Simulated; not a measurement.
# FeO3Y, r2SCAN +U: a self-consistent calculation at fixed positions

Program: an electronic-structure code (development build), plane waves with its own PAW datasets. The cell is a known structure type with other elements put in, at an estimated volume. It was generated, and needn't be a real material.

## Input

Lengths are in Å, energies in eV and positions fractional. Keys for the starting density, mixing and convergence are left out.

```yaml
crystal:
  lattice:
    - [3.98221056, 0.0, 0.0]
    - [0.0, 3.98221056, 0.0]
    - [0.0, 0.0, 3.98221056]
  atoms:
    - { symbol: Fe, position: [0.0, 0.0, 0.0], spin: 5.0 }
    - { symbol: O, position: [0.5, 0.0, 0.0] }
    - { symbol: O, position: [0.0, 0.5, 0.0] }
    - { symbol: O, position: [0.0, 0.0, 0.5] }
    - { symbol: "Y", position: [0.5, 0.5, 0.5] }
kpoints:
  mp_grid: { grid: [5, 5, 5], shift: [0.0, 0.0, 0.0] }
magnetization:
  spin_polarized: true
scf:
  occupations: { method: fermi_dirac }
hamiltonian:
  pseudopotentials: { kind: paw }
  xc: r2scan
  hubbard:
    projectors: all-electron-ortho-atomic
    sites: [{ species: Fe, l: d, u_eff: 3.32 }]
basis:
  ecutwfc: 500
```

## Result

- Free energy: -10054.1945 eV per cell, -2010.8389 eV per atom (its zero depends on the PAW datasets)
- Energy extrapolated to zero smearing: -10054.1943 eV per cell
- Valence electrons: 45
- k-points at the start of the run: 10
- Spin: collinear
- Total spin moment of the cell: about 5.0 μB

Electrons near each atom are the smooth valence density's integral over a sphere (radii in Å: Fe 1.40, O 0.95, Y 1.40). The spheres may overlap, only waves up to 11 Å⁻¹ are summed, and the values aren't ionic charges. The spin moments are the program's own, from other spheres that don't overlap.

| Atom | Electrons | Spin moment, μB |
|---|---|---|
| Fe 1 | 15.94 | 4.07 |
| O 2 | 5.72 | 0.20 |
| O 3 | 5.72 | 0.20 |
| O 4 | 5.72 | 0.20 |
| Y 5 | 8.44 | -0.01 |

Eigenvalues of the Hubbard occupation matrices (spin up; spin down):

- Fe 1 3d: 0.99 0.99 1.00 1.00 1.00; 0.09 0.09 0.09 0.23 0.23

Long-wave Fourier components of the smooth valence density, as the integral over the cell of the density times exp(-iG·r), in electrons:

| h k l | d, Å | Re | Im |
|---|---|---|---|
| 0 0 1 | 3.982 | 11.2 | 0.00 |
| 0 1 0 | 3.982 | 11.2 | 0.00 |
| 1 0 0 | 3.982 | 11.2 | 0.00 |
| 0 1 1 | 2.816 | 11.1 | 0.00 |
| 0 1 -1 | 2.816 | 11.1 | 0.00 |
| 1 0 1 | 2.816 | 11.1 | 0.00 |
| 1 0 -1 | 2.816 | 11.1 | 0.00 |
| 1 1 0 | 2.816 | 11.1 | 0.00 |
| 1 -1 0 | 2.816 | 11.1 | 0.00 |
| 1 1 1 | 2.299 | -5.15 | 0.00 |
| 1 1 -1 | 2.299 | -5.15 | 0.00 |
| 1 -1 1 | 2.299 | -5.15 | 0.00 |
| 1 -1 -1 | 2.299 | -5.15 | 0.00 |
| 0 0 2 | 1.991 | 20.1 | 0.00 |

This state isn't known to be the ground state.
